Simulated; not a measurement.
# Tb2Cu2Sb4, PBE: a self-consistent calculation at fixed positions

Program: an electronic-structure code (development build), plane waves with its own PAW datasets. The cell matches entry 1526718 of the Crystallography Open Database, at 1.029 times its volume per atom.

## Input

Lengths are in Å, energies in eV and positions fractional. Keys for the starting density, mixing and convergence are left out.

```yaml
crystal:
  lattice:
    - [4.29316024, 0.0, 0.0]
    - [0.0, 4.29316024, 0.0]
    - [0.0, 0.0, 9.97355893]
  atoms:
    - { symbol: Tb, position: [0.25, 0.25, 0.7448], spin: 6.0 }
    - { symbol: Tb, position: [0.75, 0.75, 0.2552], spin: 6.0 }
    - { symbol: Cu, position: [0.75, 0.25, 0.0], spin: 1.0 }
    - { symbol: Cu, position: [0.25, 0.75, 0.0], spin: 1.0 }
    - { symbol: Sb, position: [0.75, 0.25, 0.5] }
    - { symbol: Sb, position: [0.25, 0.75, 0.5] }
    - { symbol: Sb, position: [0.25, 0.25, 0.1645] }
    - { symbol: Sb, position: [0.75, 0.75, 0.8355] }
kpoints:
  mp_grid: { grid: [4, 4, 2], shift: [0.0, 0.0, 0.5] }
magnetization:
  spin_polarized: true
scf:
  occupations: { method: cold, width: 0.0203 }
hamiltonian:
  pseudopotentials: { kind: paw }
  xc: pbe
basis:
  ecutwfc: 420
```

## Result

- Free energy: -59080.8100 eV per cell, -7385.1013 eV per atom (its zero depends on the PAW datasets)
- Energy extrapolated to zero smearing: -59080.8098 eV per cell
- Valence electrons: 136
- k-points at the start of the run: 16 (the crystal's symmetry wasn't imposed)
- Spin: collinear
- Total spin moment of the cell: about 11.7 μB

Electrons near each atom are the smooth valence density's integral over a sphere (radii in Å: Tb 1.40, Cu 1.40, Sb 1.40). The spheres may overlap, only waves up to 11 Å⁻¹ are summed, and the values aren't ionic charges. The spin moments are the program's own, from other spheres that don't overlap.

| Atom | Electrons | Spin moment, μB |
|---|---|---|
| Tb 1 | 16.75 | 5.82 |
| Tb 2 | 16.75 | 5.83 |
| Cu 3 | 18.48 | -0.01 |
| Cu 4 | 18.48 | -0.01 |
| Sb 5 | 13.16 | -0.01 |
| Sb 6 | 13.16 | -0.01 |
| Sb 7 | 13.25 | -0.02 |
| Sb 8 | 13.25 | -0.02 |

Long-wave Fourier components of the smooth valence density, as its integral over the cell times exp(-iG·r), in electrons:

| h k l | d, Å | Re | Im |
|---|---|---|---|
| 0 0 1 | 9.974 | 22.0 | 0.00 |
| 0 0 2 | 4.987 | 16.1 | 0.00 |
| 0 1 1 | 3.943 | 8.94 | 0.00 |
| 0 1 -1 | 3.943 | -8.94 | 0.00 |
| 1 0 1 | 3.943 | 8.94 | 0.00 |
| 1 0 -1 | 3.943 | -8.94 | 0.00 |
| 0 0 3 | 3.325 | -5.51 | 0.00 |
| 0 1 2 | 3.253 | -18.3 | 0.00 |
| 0 1 -2 | 3.253 | 18.3 | 0.00 |
| 1 0 2 | 3.253 | -18.3 | 0.00 |
| 1 0 -2 | 3.253 | 18.3 | 0.00 |
| 1 1 0 | 3.036 | 6.13 | 0.00 |
| 1 -1 0 | 3.036 | -6.13 | 0.00 |
| 1 1 1 | 2.904 | 3.31 | 0.00 |

This state isn't known to be the ground state. An open f shell has many self-consistent states, and a run often ends in a higher one.
